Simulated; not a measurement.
# NiTh, PBE0 with spin-orbit coupling: a self-consistent calculation at fixed positions

Program: an electronic-structure code (development build), plane waves with its own PAW datasets. The cell is a known structure type with other elements put in, at an estimated volume. It was generated, and needn't be a real material.

## Input

Lengths are in Å, energies in eV and positions fractional. Keys for the starting density, mixing and convergence are left out.

```yaml
crystal:
  lattice:
    - [3.458679, 0.0, 0.0]
    - [0.0, 3.458679, 0.0]
    - [0.0, 0.0, 3.458679]
  atoms:
    - { symbol: Ni, position: [0.5, 0.5, 0.5], spin: 2, spin_axis: [0.0, 0.0, 1.0] }
    - { symbol: Th, position: [0.0, 0.0, 0.0] }
kpoints:
  mp_grid: { grid: [5, 5, 5], shift: [0, 0, 0] }
magnetization:
  noncollinear: true
  spin_orbit: true
scf:
  occupations: { method: fermi_dirac }
hamiltonian:
  pseudopotentials: { kind: paw_fr }
  xc: pbe0
basis:
  ecutwfc: 420
```

## Result

- Free energy: -19102.4800 eV per cell, -9551.2400 eV per atom (its zero depends on the PAW datasets)
- Energy extrapolated to zero smearing: -19102.4767 eV per cell
- Valence electrons: 30
- k-points at the start of the run: 18
- Spin: spinor wavefunctions
- Total spin moment of the cell: about (0.0, 0.0, 0.9) μB

Electrons near each atom are the smooth valence density's integral over a sphere (radii in Å: Ni 1.38, Th 1.40). The spheres may overlap, only waves up to 11 Å⁻¹ are summed, and the values aren't ionic charges. The spin moments are the program's own, under a smooth weight round each atom that overlaps its neighbours', so an atom can show some of a neighbour's spin and they needn't add up to the total.

| Atom | Electrons | Spin moment (x, y, z), μB |
|---|---|---|
| Ni 1 | 17.66 | 0.00, 0.00, 0.82 |
| Th 2 | 8.57 | 0.00, 0.00, 0.01 |

Long-wave Fourier components of the smooth valence density, as the integral over the cell of the density times exp(-iG·r), in electrons:

| h k l | d, Å | Re | Im |
|---|---|---|---|
| 0 0 1 | 3.459 | -9.68 | 0.00 |
| 0 1 0 | 3.459 | -9.63 | 0.00 |
| 1 0 0 | 3.459 | -9.63 | 0.00 |
| 0 1 1 | 2.446 | 14.4 | 0.00 |
| 0 1 -1 | 2.446 | 14.4 | 0.00 |
| 1 0 1 | 2.446 | 14.4 | 0.00 |
| 1 0 -1 | 2.446 | 14.4 | 0.00 |
| 1 1 0 | 2.446 | 14.3 | 0.00 |
| 1 -1 0 | 2.446 | 14.3 | 0.00 |
| 1 1 1 | 1.997 | -9.30 | 0.00 |
| 1 1 -1 | 1.997 | -9.30 | 0.00 |
| 1 -1 1 | 1.997 | -9.30 | 0.00 |
| 1 -1 -1 | 1.997 | -9.30 | 0.00 |
| 0 0 2 | 1.729 | 9.61 | 0.00 |

A later search on this cell and these settings reached a state 3.2 meV per atom lower, so the state above isn't the ground state.
